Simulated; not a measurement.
# Os2Sb4, r2SCAN: a self-consistent calculation at fixed positions

Program: an electronic-structure code (development build), plane waves with its own PAW datasets. The cell is strained, with displaced atoms. It was generated, and needn't be a real material.

## Input

Lengths are in Å, energies in eV and positions fractional. Keys for the starting density, mixing and convergence are left out.

```yaml
crystal:
  lattice:
    - [6.011191, -0.091066, 0.158706]
    - [-0.102691, 6.655458, 0.103071]
    - [0.085643, 0.049324, 3.230452]
  atoms:
    - { symbol: Os, position: [0.966006, 0.999836, 0.037125] }
    - { symbol: Os, position: [0.509235, 0.511494, 0.51801] }
    - { symbol: Sb, position: [0.160899, 0.362865, 0.039727] }
    - { symbol: Sb, position: [0.813677, 0.629292, 0.975939] }
    - { symbol: Sb, position: [0.704179, 0.128675, 0.47861] }
    - { symbol: Sb, position: [0.333416, 0.869225, 0.504278] }
kpoints:
  mp_grid: { grid: [3, 3, 6], shift: [0.5, 0.0, 0.5] }
magnetization:
  spin_polarized: false
scf:
  occupations: { method: gaussian, width: 0.0485 }
  lower_state_search: "off"
hamiltonian:
  pseudopotentials: { kind: paw }
  xc: r2scan
basis:
  ecutwfc: 500
```

## Result

- Free energy: -48790.3069 eV per cell, -8131.7178 eV per atom (its zero depends on the PAW datasets)
- Energy extrapolated to zero smearing: -48790.3069 eV per cell
- Valence electrons: 92
- k-points at the start of the run: 27
- Spin: not polarised

Electrons near each atom are the smooth valence density's integral over a sphere (radii in Å: Os 1.40, Sb 1.40). The spheres may overlap, only waves up to 11 Å⁻¹ are summed, and the values aren't ionic charges.

| Atom | Electrons |
|---|---|
| Os 1 | 15.20 |
| Os 2 | 14.96 |
| Sb 3 | 13.20 |
| Sb 4 | 13.41 |
| Sb 5 | 13.56 |
| Sb 6 | 13.18 |

Long-wave Fourier components of the smooth valence density, as its integral over the cell times exp(-iG·r), in electrons:

| h k l | d, Å | Re | Im |
|---|---|---|---|
| 0 1 0 | 6.651 | 0.47 | 0.73 |
| 1 0 0 | 6.003 | 1.43 | 5.91 |
| 1 -1 0 | 4.528 | 11.1 | 5.95 |
| 1 1 0 | 4.387 | 11.1 | -2.26 |
| 0 2 0 | 3.325 | 16.8 | -1.67 |
| 0 0 1 | 3.226 | -0.49 | -3.10 |
| 2 0 0 | 3.001 | -4.58 | 3.98 |
| 1 -2 0 | 2.949 | -31.7 | 2.71 |
| 0 1 1 | 2.940 | -9.39 | -4.22 |
| 1 0 1 | 2.907 | 30.6 | -2.08 |
| 1 2 0 | 2.870 | 30.0 | 3.80 |
| 0 1 -1 | 2.867 | -2.15 | 2.25 |
| 1 0 -1 | 2.780 | 31.7 | 4.62 |
| 2 -1 0 | 2.769 | 16.4 | 5.92 |

This state isn't known to be the ground state.
